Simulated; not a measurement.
# Ti4O6, PBE: a self-consistent calculation at fixed positions

Program: an electronic-structure code (development build), plane waves with its own PAW datasets. The cell is strained, with displaced atoms. It was generated, and needn't be a real material.

## Input

Lengths are in Å, energies in eV and positions fractional. Keys for the starting density, mixing and convergence are left out.

```yaml
crystal:
  lattice:
    - [5.37927758, 0.0031701, 0.00032195]
    - [2.94579326, 4.48797944, 0.00068373]
    - [2.9443302, 1.58872389, 4.15890363]
  atoms:
    - { symbol: Ti, position: [0.08736843, 0.10494631, 0.10164186] }
    - { symbol: Ti, position: [0.39877507, 0.3938785, 0.40038439] }
    - { symbol: Ti, position: [0.89715445, 0.89705972, 0.91199928] }
    - { symbol: Ti, position: [0.58772915, 0.59992437, 0.60605555] }
    - { symbol: O, position: [0.70591348, 0.81149931, 0.23210904] }
    - { symbol: O, position: [0.25339155, 0.69364727, 0.79919595] }
    - { symbol: O, position: [0.80351569, 0.25078182, 0.6931815] }
    - { symbol: O, position: [0.29506648, 0.21271297, 0.74062585] }
    - { symbol: O, position: [0.74851743, 0.30030574, 0.19538087] }
    - { symbol: O, position: [0.20307471, 0.75541328, 0.29113803] }
kpoints:
  mp_grid: { grid: [4, 4, 4], shift: [0.5, 0.0, 0.0] }
magnetization:
  spin_polarized: false
scf:
  occupations: { method: fermi_dirac }
  lower_state_search: "off"
hamiltonian:
  pseudopotentials: { kind: paw }
  xc: pbe
basis:
  ecutwfc: 420
```

## Result

- Free energy: -13379.4341 eV per cell, -1337.9434 eV per atom (its zero depends on the PAW datasets)
- Energy extrapolated to zero smearing: -13379.4016 eV per cell
- Valence electrons: 84
- k-points at the start of the run: 32
- Spin: not polarised

Electrons near each atom are the smooth valence density's integral over a sphere (radii in Å: Ti 1.40, O 0.95). The spheres may overlap, only waves up to 11 Å⁻¹ are summed, and the values aren't ionic charges.

| Atom | Electrons |
|---|---|
| Ti 1 | 16.09 |
| Ti 2 | 16.13 |
| Ti 3 | 16.44 |
| Ti 4 | 15.80 |
| O 5 | 6.64 |
| O 6 | 6.55 |
| O 7 | 6.37 |
| O 8 | 6.53 |
| O 9 | 6.55 |
| O 10 | 6.41 |

Long-wave Fourier components of the smooth valence density, as its integral over the cell times exp(-iG·r), in electrons:

| h k l | d, Å | Re | Im |
|---|---|---|---|
| 1 1 1 | 4.488 | 0.73 | 0.23 |
| 1 0 0 | 4.199 | 0.18 | 0.03 |
| 0 1 0 | 4.191 | -0.15 | -0.68 |
| 0 0 1 | 4.159 | 0.99 | -0.40 |
| 1 0 1 | 3.685 | 20.7 | 0.80 |
| 1 1 0 | 3.685 | 20.0 | 1.07 |
| 0 1 1 | 3.680 | 19.2 | -0.21 |
| 2 1 1 | 2.683 | -28.5 | -1.08 |
| 1 2 1 | 2.677 | -29.2 | -0.50 |
| 1 1 2 | 2.660 | -28.6 | 0.14 |
| 1 -1 0 | 2.551 | 17.5 | 1.69 |
| 1 0 -1 | 2.536 | 16.9 | 2.38 |
| 0 1 -1 | 2.534 | 17.1 | 2.74 |
| 2 2 1 | 2.302 | -0.43 | 0.57 |

This state isn't known to be the ground state.
